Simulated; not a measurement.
# Ti10Sb4Mn2, r2SCAN: a self-consistent calculation at fixed positions

Program: an electronic-structure code (development build), plane waves with its own PAW datasets. The cell is a known structure type with other elements put in, at an estimated volume. It was generated, and needn't be a real material.

## Input

Lengths are in Å, energies in eV and positions fractional. Keys for the starting density, mixing and convergence are left out.

```yaml
crystal:
  lattice:
    - [0.0, 0.0, 5.20356877]
    - [5.21160349, -5.21160349, 2.60178438]
    - [5.21160349, 5.21160349, -2.60178438]
  atoms:
    - { symbol: Ti, position: [0.75, 0.5, 0.5] }
    - { symbol: Ti, position: [0.25, 0.5, 0.5] }
    - { symbol: Sb, position: [0.6608, 0.5, 0.8216] }
    - { symbol: Sb, position: [0.1608, 0.1784, 0.5] }
    - { symbol: Sb, position: [0.3392, 0.5, 0.1784] }
    - { symbol: Sb, position: [0.8392, 0.8216, 0.5] }
    - { symbol: Ti, position: [0.2204, 0.8541, 0.2949] }
    - { symbol: Ti, position: [0.0745, 0.7051, 0.8541] }
    - { symbol: Ti, position: [0.7796, 0.1459, 0.7051] }
    - { symbol: Ti, position: [0.9255, 0.2949, 0.1459] }
    - { symbol: Ti, position: [0.2796, 0.2949, 0.8541] }
    - { symbol: Ti, position: [0.4255, 0.8541, 0.7051] }
    - { symbol: Ti, position: [0.7204, 0.7051, 0.1459] }
    - { symbol: Ti, position: [0.5745, 0.1459, 0.2949] }
    - { symbol: Mn, position: [0.25, 0.0, 0.0] }
    - { symbol: Mn, position: [0.75, 0.0, 0.0] }
kpoints:
  mp_grid: { grid: [4, 3, 3], shift: [0.5, 0.5, 0.5] }
magnetization:
  spin_polarized: false
scf:
  occupations: { method: fermi_dirac }
  lower_state_search: "off"
hamiltonian:
  pseudopotentials: { kind: paw }
  xc: r2scan
basis:
  ecutwfc: 500
```

## Result

- Free energy: -58853.5845 eV per cell, -3678.3490 eV per atom (its zero depends on the PAW datasets)
- Energy extrapolated to zero smearing: -58853.3013 eV per cell
- Valence electrons: 210
- k-points at the start of the run: 12
- Spin: not polarised

Electrons near each atom are the smooth valence density's integral over a sphere (radii in Å: Ti 1.40, Sb 1.40, Mn 1.40). The spheres may overlap, only waves up to 11 Å⁻¹ are summed, and the values aren't ionic charges.

| Atom | Electrons |
|---|---|
| Ti 1 | 11.13 |
| Ti 2 | 11.13 |
| Sb 3 | 13.49 |
| Sb 4 | 13.49 |
| Sb 5 | 13.49 |
| Sb 6 | 13.49 |
| Ti 7 | 10.82 |
| Ti 8 | 10.82 |
| Ti 9 | 10.82 |
| Ti 10 | 10.82 |
| Ti 11 | 10.82 |
| Ti 12 | 10.82 |
| Ti 13 | 10.82 |
| Ti 14 | 10.82 |
| Mn 15 | 14.58 |
| Mn 16 | 14.58 |

Long-wave Fourier components of the smooth valence density, as its integral over the cell times exp(-iG·r), in electrons:

| h k l | d, Å | Re | Im |
|---|---|---|---|
| 0 1 0 | 7.370 | 5.38 | 0.00 |
| 0 0 1 | 7.370 | 5.38 | 0.00 |
| 0 1 1 | 5.212 | 11.7 | 0.00 |
| 0 1 -1 | 5.212 | 11.7 | 0.00 |
| 0 2 0 | 3.685 | 10.7 | 0.00 |
| 0 0 2 | 3.685 | 10.7 | 0.00 |
| 1 2 0 | 3.472 | -10.0 | 0.00 |
| 1 2 -1 | 3.472 | 10.0 | 0.00 |
| 1 -1 0 | 3.472 | 10.0 | 0.00 |
| 1 0 1 | 3.472 | -10.0 | 0.00 |
| 1 1 1 | 3.472 | 10.0 | 0.00 |
| 1 -1 -1 | 3.472 | -10.0 | 0.00 |
| 1 0 -2 | 3.472 | 10.0 | 0.00 |
| 1 1 -2 | 3.472 | -10.0 | 0.00 |

This state isn't known to be the ground state.
